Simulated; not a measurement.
# Au2Hf, PBE0: a self-consistent calculation at fixed positions

Program: an electronic-structure code (development build), plane waves with its own PAW datasets. The cell is a known structure type with other elements put in, then strained and with its atoms displaced. It was generated, and needn't be a real material.

## Input

Lengths are in Å, energies in eV and positions fractional. Keys for the starting density, mixing and convergence are left out.

```yaml
crystal:
  lattice:
    - [-2.047237, 2.102438, 2.490765]
    - [2.158691, -2.13944, 2.609163]
    - [2.027921, 2.120125, -2.520275]
  atoms:
    - { symbol: Au, position: [0.743341, 0.243526, 0.486795] }
    - { symbol: Au, position: [0.248938, 0.751211, 0.512027] }
    - { symbol: Hf, position: [0.986588, 0.00206, 0.000958] }
kpoints:
  mp_grid: { grid: [3, 3, 4], shift: [0, 0, 0] }
magnetization:
  spin_polarized: false
scf:
  occupations: { method: fermi_dirac, width: 0.0489 }
hamiltonian:
  pseudopotentials: { kind: paw }
  xc: pbe0
basis:
  ecutwfc: 420
```

## Result

The hybrid ran on the mesh above. Its free energy and density were then corrected to a 6×5×6 mesh, by adding the change that a PBE run showed between the two meshes.

- Free energy: -42012.9121 eV per cell, -14004.3040 eV per atom (its zero depends on the PAW datasets)
- Valence electrons: 64
- k-points at the start of the run: 19
- Spin: not polarised

Electrons near each atom are the smooth valence density's integral over a sphere (radii in Å: Au 1.40, Hf 1.40). The spheres may overlap, only waves up to 11 Å⁻¹ are summed, and the values aren't ionic charges.

| Atom | Electrons |
|---|---|
| Au 1 | 18.78 |
| Au 2 | 18.76 |
| Hf 3 | 25.24 |

Long-wave Fourier components of the smooth valence density, as its integral over the cell times exp(-iG·r), in electrons:

| h k l | d, Å | Re | Im |
|---|---|---|---|
| 0 1 0 | 3.304 | 19.1 | -0.23 |
| 0 1 -1 | 3.274 | 19.8 | -0.12 |
| 1 0 0 | 3.229 | 17.7 | 1.52 |
| 1 0 -1 | 3.167 | 16.4 | 1.59 |
| 1 -1 0 | 2.985 | -5.95 | 1.52 |
| 0 0 1 | 2.959 | -5.67 | -0.19 |
| 1 1 -1 | 2.548 | -4.34 | 0.47 |
| 1 -1 1 | 2.111 | 28.0 | 1.34 |
| 1 -1 -1 | 2.092 | 27.7 | 1.37 |
| 0 2 -1 | 1.978 | 25.9 | 0.17 |
| 1 1 0 | 1.951 | 25.2 | 1.39 |
| 1 1 -2 | 1.911 | 24.4 | 1.39 |
| 2 0 -1 | 1.900 | 24.0 | 2.55 |
| 1 -2 1 | 1.792 | 9.87 | 1.10 |

This state isn't known to be the ground state.
